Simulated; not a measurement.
# Na6P2Se8, a composed functional: a self-consistent calculation at fixed positions

Program: an electronic-structure code (development build), plane waves with its own PAW datasets. The cell is a known structure type with other elements put in, at an estimated volume. It was generated, and needn't be a real material.

## Input

Lengths are in Å, energies in eV and positions fractional. Keys for the starting density, mixing and convergence are left out.

```yaml
crystal:
  lattice:
    - [7.294728, 0.0, 0.0]
    - [0.0, 7.294728, 0.0]
    - [0.0, 0.0, 7.42524]
  atoms:
    - { symbol: Na, position: [0.0, 0.5, 0.4281] }
    - { symbol: Na, position: [0.5, 0.0, 0.5719] }
    - { symbol: Na, position: [0.5, 0.0, 0.0719] }
    - { symbol: Na, position: [0.0, 0.5, 0.9281] }
    - { symbol: Na, position: [0.0, 0.0, 0.0] }
    - { symbol: Na, position: [0.5, 0.5, 0.5] }
    - { symbol: P, position: [0.0, 0.0, 0.5] }
    - { symbol: P, position: [0.5, 0.5, 0.0] }
    - { symbol: Se, position: [0.31409, 0.34547, 0.16605] }
    - { symbol: Se, position: [0.34547, 0.68591, 0.83395] }
    - { symbol: Se, position: [0.68591, 0.65453, 0.16605] }
    - { symbol: Se, position: [0.65453, 0.31409, 0.83395] }
    - { symbol: Se, position: [0.81409, 0.15453, 0.33395] }
    - { symbol: Se, position: [0.84547, 0.81409, 0.66605] }
    - { symbol: Se, position: [0.18591, 0.84547, 0.33395] }
    - { symbol: Se, position: [0.15453, 0.18591, 0.66605] }
kpoints:
  mp_grid: { grid: [3, 3, 3], shift: [0.5, 0.5, 0.5] }
magnetization:
  spin_polarized: false
scf:
  occupations: { method: methfessel_paxton, width: 0.0221 }
  lower_state_search: "off"
hamiltonian:
  pseudopotentials: { kind: paw }
  xc:
    exchange: { pbe: { weight: 1.0, kappa: 0.776, mu: 0.1551 } }
    correlation: lyp
basis:
  ecutwfc: 420
```

## Result

- Free energy: -53854.6118 eV per cell, -3365.9132 eV per atom (its zero depends on the PAW datasets)
- Energy extrapolated to zero smearing: -53854.6118 eV per cell
- Valence electrons: 192
- k-points at the start of the run: 6
- Spin: not polarised

Electrons near each atom are the smooth valence density's integral over a sphere (radii in Å: Na 1.40, P 1.39, Se 1.40). The spheres may overlap, only waves up to 11 Å⁻¹ are summed, and the values aren't ionic charges.

| Atom | Electrons |
|---|---|
| Na 1 | 8.25 |
| Na 2 | 8.25 |
| Na 3 | 8.25 |
| Na 4 | 8.25 |
| Na 5 | 8.21 |
| Na 6 | 8.21 |
| P 7 | 5.39 |
| P 8 | 5.39 |
| Se 9 | 15.18 |
| Se 10 | 15.18 |
| Se 11 | 15.18 |
| Se 12 | 15.18 |
| Se 13 | 15.18 |
| Se 14 | 15.18 |
| Se 15 | 15.18 |
| Se 16 | 15.18 |

Long-wave Fourier components of the smooth valence density, as the integral over the cell of the density times exp(-iG·r), in electrons:

| h k l | d, Å | Re | Im |
|---|---|---|---|
| 0 1 1 | 5.204 | -18.0 | 0.00 |
| 0 1 -1 | 5.204 | -18.0 | 0.00 |
| 1 0 1 | 5.204 | -18.0 | 0.00 |
| 1 0 -1 | 5.204 | -18.0 | 0.00 |
| 1 1 0 | 5.158 | 15.7 | 0.00 |
| 1 -1 0 | 5.158 | 15.7 | 0.00 |
| 0 0 2 | 3.713 | -11.8 | 0.00 |
| 0 2 0 | 3.647 | -4.11 | 0.00 |
| 2 0 0 | 3.647 | -4.11 | 0.00 |
| 0 1 2 | 3.309 | 0.00 | -14.7 |
| 0 1 -2 | 3.309 | 0.00 | 14.7 |
| 1 0 2 | 3.309 | 0.00 | 14.7 |
| 1 0 -2 | 3.309 | 0.00 | -14.7 |
| 0 2 1 | 3.274 | 0.00 | -13.2 |

This state isn't known to be the ground state.
